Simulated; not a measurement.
# NbPb2H, r2SCANh: a self-consistent calculation at fixed positions

Program: an electronic-structure code (development build), plane waves with its own PAW datasets. The cell is a known structure type with other elements put in, then strained and with its atoms displaced. It was generated, and needn't be a real material.

## Input

Lengths are in Å, energies in eV and positions fractional. Keys for the starting density, mixing and convergence are left out.

```yaml
crystal:
  lattice:
    - [3.997218, -0.045471, 0.027596]
    - [-2.037988, 3.477201, 0.013427]
    - [0.073076, -2.249633, 6.908957]
  atoms:
    - { symbol: Nb, position: [0.57184, 0.999361, 0.483499] }
    - { symbol: Pb, position: [0.241296, 0.483337, 0.705877] }
    - { symbol: Pb, position: [0.755698, 0.57584, 0.296646] }
    - { symbol: H, position: [0.992648, 0.980156, 0.962914] }
kpoints:
  mp_grid: { grid: [3, 3, 2], shift: [0, 0, 0] }
magnetization:
  spin_polarized: false
scf:
  occupations: { method: fermi_dirac }
hamiltonian:
  pseudopotentials: { kind: paw }
  xc: r2scanh
basis:
  ecutwfc: 500
```

## Result

The hybrid ran on the mesh above. Its free energy and density were then corrected to a 5×6×3 mesh, by adding the change that an r2SCAN run showed between the two meshes.

- Free energy: -28412.3506 eV per cell, -7103.0876 eV per atom (its zero depends on the PAW datasets)
- Valence electrons: 42
- k-points at the start of the run: 10
- Spin: not polarised

Electrons near each atom are the smooth valence density's integral over a sphere (radii in Å: Nb 1.40, Pb 1.40, H 0.66). The spheres may overlap, only waves up to 11 Å⁻¹ are summed, and the values aren't ionic charges.

| Atom | Electrons |
|---|---|
| Nb 1 | 11.71 |
| Pb 2 | 12.14 |
| Pb 3 | 12.37 |
| H 4 | 0.50 |

Long-wave Fourier components of the smooth valence density, as its integral over the cell times exp(-iG·r), in electrons:

| h k l | d, Å | Re | Im |
|---|---|---|---|
| 0 0 1 | 6.926 | -17.1 | -0.90 |
| 0 0 2 | 3.463 | -6.04 | 2.21 |
| 1 -1 0 | 3.443 | -2.12 | 4.27 |
| 0 1 -1 | 3.398 | -6.97 | 0.67 |
| 1 0 0 | 3.390 | -5.38 | 3.48 |
| 1 -1 1 | 3.316 | -8.29 | -5.60 |
| 0 1 0 | 3.293 | -7.10 | 3.05 |
| 1 0 -1 | 3.234 | -8.64 | -4.36 |
| 1 -1 -1 | 2.893 | 18.1 | -1.16 |
| 1 0 1 | 2.886 | 20.2 | -2.01 |
| 0 1 -2 | 2.855 | 20.3 | -3.81 |
| 1 -1 2 | 2.680 | -0.94 | 2.44 |
| 0 1 1 | 2.677 | 1.84 | -1.81 |
| 1 0 -2 | 2.618 | 2.52 | 3.43 |

This state isn't known to be the ground state.
